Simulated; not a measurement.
# Re8Co4, PBE: a self-consistent calculation at fixed positions

Program: an electronic-structure code (development build), plane waves with its own PAW datasets. The cell is a known structure type with other elements put in, at an estimated volume. It was generated, and needn't be a real material.

## Input

Lengths are in Å, energies in eV and positions fractional. Keys for the starting density, mixing and convergence are left out.

```yaml
crystal:
  lattice:
    - [4.898385, 0.0, 0.0]
    - [-2.449193, 4.242126, 0.0]
    - [0.0, 0.0, 7.984619]
  atoms:
    - { symbol: Re, position: [0.0, 0.0, 0.0] }
    - { symbol: Re, position: [0.0, 0.0, 0.5] }
    - { symbol: Co, position: [0.3333, 0.6667, 0.063] }
    - { symbol: Co, position: [0.6666, 0.3333, 0.563] }
    - { symbol: Co, position: [0.3333, 0.6667, 0.437] }
    - { symbol: Co, position: [0.6667, 0.3334, 0.937] }
    - { symbol: Re, position: [0.833, 0.666, 0.25] }
    - { symbol: Re, position: [0.167, 0.833, 0.75] }
    - { symbol: Re, position: [0.334, 0.167, 0.25] }
    - { symbol: Re, position: [0.167, 0.334, 0.75] }
    - { symbol: Re, position: [0.833, 0.167, 0.25] }
    - { symbol: Re, position: [0.666, 0.833, 0.75] }
kpoints:
  mp_grid: { grid: [4, 4, 3], shift: [0.0, 0.0, 0.0] }
magnetization:
  spin_polarized: false
scf:
  occupations: { method: fermi_dirac }
  lower_state_search: "off"
hamiltonian:
  pseudopotentials: { kind: paw }
  xc: pbe
basis:
  ecutwfc: 420
```

## Result

- Free energy: -107439.3845 eV per cell, -8953.2820 eV per atom (its zero depends on the PAW datasets)
- Energy extrapolated to zero smearing: -107439.1499 eV per cell
- Valence electrons: 188
- k-points at the start of the run: 17
- Spin: not polarised

Electrons near each atom are the smooth valence density's integral over a sphere (radii in Å: Re 1.40, Co 1.39). The spheres may overlap, only waves up to 11 Å⁻¹ are summed, and the values aren't ionic charges.

| Atom | Electrons |
|---|---|
| Re 1 | 14.47 |
| Re 2 | 14.47 |
| Co 3 | 16.60 |
| Co 4 | 16.60 |
| Co 5 | 16.60 |
| Co 6 | 16.60 |
| Re 7 | 14.44 |
| Re 8 | 14.44 |
| Re 9 | 14.44 |
| Re 10 | 14.44 |
| Re 11 | 14.44 |
| Re 12 | 14.44 |

Long-wave Fourier components of the smooth valence density, as its integral over the cell times exp(-iG·r), in electrons:

| h k l | d, Å | Re | Im |
|---|---|---|---|
| 1 -1 0 | 4.242 | 3.68 | -0.01 |
| 0 1 0 | 4.242 | 3.69 | 0.00 |
| 1 0 0 | 4.242 | 3.69 | 0.00 |
| 0 0 2 | 3.992 | -2.14 | 0.00 |
| 1 -1 1 | 3.746 | 1.06 | 0.01 |
| 1 -1 -1 | 3.746 | -1.06 | -0.01 |
| 0 1 1 | 3.746 | 1.05 | 0.00 |
| 0 1 -1 | 3.746 | -1.06 | 0.01 |
| 1 0 1 | 3.746 | -1.05 | 0.00 |
| 1 0 -1 | 3.746 | 1.06 | 0.01 |
| 1 -1 2 | 2.907 | -9.42 | -0.01 |
| 1 -1 -2 | 2.907 | -9.42 | -0.01 |
| 0 1 2 | 2.907 | -9.42 | 0.00 |
| 0 1 -2 | 2.907 | -9.42 | 0.01 |

This state isn't known to be the ground state.
